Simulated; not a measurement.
# O2Mn6, PBE: a self-consistent calculation at fixed positions

Program: an electronic-structure code (development build), plane waves with its own PAW datasets. The cell is a known structure type with other elements put in, at an estimated volume. It was generated, and needn't be a real material.

## Input

Lengths are in Å, energies in eV and positions fractional. Keys for the starting density, mixing and convergence are left out.

```yaml
crystal:
  lattice:
    - [4.599561, 0.0, 0.0]
    - [0.0, 4.599561, 0.0]
    - [0.0, 0.0, 4.599561]
  atoms:
    - { symbol: O, position: [0.0, 0.0, 0.0], spin: 0.0 }
    - { symbol: O, position: [0.5, 0.5, 0.5], spin: 0.0 }
    - { symbol: Mn, position: [0.25, 0.0, 0.5], spin: 4.5 }
    - { symbol: Mn, position: [0.5, 0.75, 0.0], spin: -4.5 }
    - { symbol: Mn, position: [0.75, 0.0, 0.5], spin: 4.5 }
    - { symbol: Mn, position: [0.5, 0.25, 0.0], spin: -4.5 }
    - { symbol: Mn, position: [0.0, 0.5, 0.75], spin: 4.5 }
    - { symbol: Mn, position: [0.0, 0.5, 0.25], spin: -4.5 }
kpoints:
  mp_grid: { grid: [4, 4, 4], shift: [0.0, 0.0, 0.0] }
magnetization:
  spin_polarized: true
scf:
  occupations: { method: fermi_dirac }
hamiltonian:
  pseudopotentials: { kind: paw }
  xc: pbe
basis:
  ecutwfc: 420
```

## Result

- Free energy: -24519.8944 eV per cell, -3064.9868 eV per atom (its zero depends on the PAW datasets)
- Energy extrapolated to zero smearing: -24519.7436 eV per cell
- Valence electrons: 102
- k-points at the start of the run: 36 (the crystal's symmetry wasn't imposed)
- Spin: collinear
- Total spin moment of the cell: about 0.0 μB

Electrons near each atom are the smooth valence density's integral over a sphere (radii in Å: O 0.95, Mn 1.40). The spheres may overlap, only waves up to 11 Å⁻¹ are summed, and the values aren't ionic charges. The spin moments are the program's own, from other spheres that don't overlap.

| Atom | Electrons | Spin moment, μB |
|---|---|---|
| O 1 | 5.42 | 0.00 |
| O 2 | 5.42 | 0.00 |
| Mn 3 | 14.50 | 2.77 |
| Mn 4 | 14.50 | -2.77 |
| Mn 5 | 14.50 | -2.77 |
| Mn 6 | 14.50 | 2.77 |
| Mn 7 | 14.50 | 2.77 |
| Mn 8 | 14.50 | -2.77 |

Long-wave Fourier components of the smooth valence density, as its integral over the cell times exp(-iG·r), in electrons:

| h k l | d, Å | Re | Im |
|---|---|---|---|
| 0 1 1 | 3.252 | -12.6 | 0.00 |
| 0 1 -1 | 3.252 | -12.6 | 0.00 |
| 1 0 1 | 3.252 | -12.6 | 0.00 |
| 1 0 -1 | 3.252 | -12.6 | 0.00 |
| 1 1 0 | 3.252 | -12.6 | 0.00 |
| 1 -1 0 | 3.252 | -12.6 | 0.00 |
| 0 0 2 | 2.300 | 24.3 | 0.00 |
| 0 2 0 | 2.300 | 24.3 | 0.00 |
| 2 0 0 | 2.300 | 24.3 | 0.00 |
| 0 1 2 | 2.057 | 30.7 | 0.00 |
| 0 1 -2 | 2.057 | 30.8 | 0.00 |
| 0 2 1 | 2.057 | -30.7 | 0.00 |
| 0 2 -1 | 2.057 | -30.8 | 0.00 |
| 1 0 2 | 2.057 | -30.7 | 0.00 |

This state isn't known to be the ground state.
